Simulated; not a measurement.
# O6H6Y2, PBEsol: a self-consistent calculation at fixed positions

Program: an electronic-structure code (development build), plane waves with its own PAW datasets. The cell is disordered. It was generated, and needn't be a real material.

## Input

Lengths are in Å, energies in eV and positions fractional. Keys for the starting density, mixing and convergence are left out.

```yaml
crystal:
  lattice:
    - [5.467668, 0.37195, -0.066168]
    - [0.704931, 4.728264, 0.390364]
    - [-0.799607, -0.724009, 4.676405]
  atoms:
    - { symbol: O, position: [0.038598, 0.030991, 0.062956] }
    - { symbol: O, position: [0.916134, 0.441814, 0.218726] }
    - { symbol: O, position: [0.624709, 0.706691, 0.148041] }
    - { symbol: O, position: [0.043236, 0.654921, 0.029257] }
    - { symbol: O, position: [0.217247, 0.29835, 0.1353] }
    - { symbol: O, position: [0.674726, 0.040876, 0.288698] }
    - { symbol: H, position: [0.579105, 0.357323, 0.271544] }
    - { symbol: H, position: [0.684561, 0.824332, 0.53362] }
    - { symbol: H, position: [0.517649, 0.831414, 0.862102] }
    - { symbol: H, position: [0.814004, 0.884921, 0.05994] }
    - { symbol: H, position: [0.339516, 0.027872, 0.983808] }
    - { symbol: H, position: [0.38174, 0.515433, 0.145162] }
    - { symbol: "Y", position: [0.123082, 0.832242, 0.561629] }
    - { symbol: "Y", position: [0.60536, 0.27491, 0.784029] }
kpoints:
  mp_grid: { grid: [4, 4, 4], shift: [0.0, 0.5, 0.5] }
magnetization:
  spin_polarized: false
scf:
  occupations: { method: fermi_dirac }
  lower_state_search: "off"
hamiltonian:
  pseudopotentials: { kind: paw }
  xc: pbesol
basis:
  ecutwfc: 420
```

## Result

- Free energy: -11029.9106 eV per cell, -787.8508 eV per atom (its zero depends on the PAW datasets)
- Energy extrapolated to zero smearing: -11029.8387 eV per cell
- Valence electrons: 64
- k-points at the start of the run: 32
- Spin: not polarised

Electrons near each atom are the smooth valence density's integral over a sphere (radii in Å: O 0.95, H 0.66, Y 1.40). The spheres may overlap, only waves up to 11 Å⁻¹ are summed, and the values aren't ionic charges.

| Atom | Electrons |
|---|---|
| O 1 | 5.54 |
| O 2 | 5.44 |
| O 3 | 5.51 |
| O 4 | 5.51 |
| O 5 | 5.51 |
| O 6 | 5.56 |
| H 7 | 0.56 |
| H 8 | 0.55 |
| H 9 | 0.58 |
| H 10 | 0.56 |
| H 11 | 0.56 |
| H 12 | 0.56 |
| Y 13 | 8.75 |
| Y 14 | 8.83 |

Long-wave Fourier components of the smooth valence density, as its integral over the cell times exp(-iG·r), in electrons:

| h k l | d, Å | Re | Im |
|---|---|---|---|
| 1 0 0 | 5.275 | 6.62 | 3.49 |
| 0 0 1 | 4.706 | 12.6 | -11.9 |
| 0 1 0 | 4.679 | 2.94 | 0.58 |
| 1 1 0 | 3.909 | 2.06 | 6.52 |
| 1 0 -1 | 3.859 | -0.01 | 5.66 |
| 0 1 -1 | 3.416 | -4.76 | -5.34 |
| 1 1 -1 | 3.304 | -1.19 | -14.5 |
| 1 0 1 | 3.244 | 5.99 | -5.45 |
| 0 1 1 | 3.229 | -3.58 | -1.06 |
| 1 -1 0 | 3.198 | -1.72 | -5.77 |
| 1 1 1 | 2.777 | -9.64 | 8.58 |
| 1 -1 -1 | 2.731 | -4.38 | 5.27 |
| 2 0 0 | 2.637 | 4.08 | -17.5 |
| 1 -1 1 | 2.567 | 14.6 | -1.25 |

This state isn't known to be the ground state.
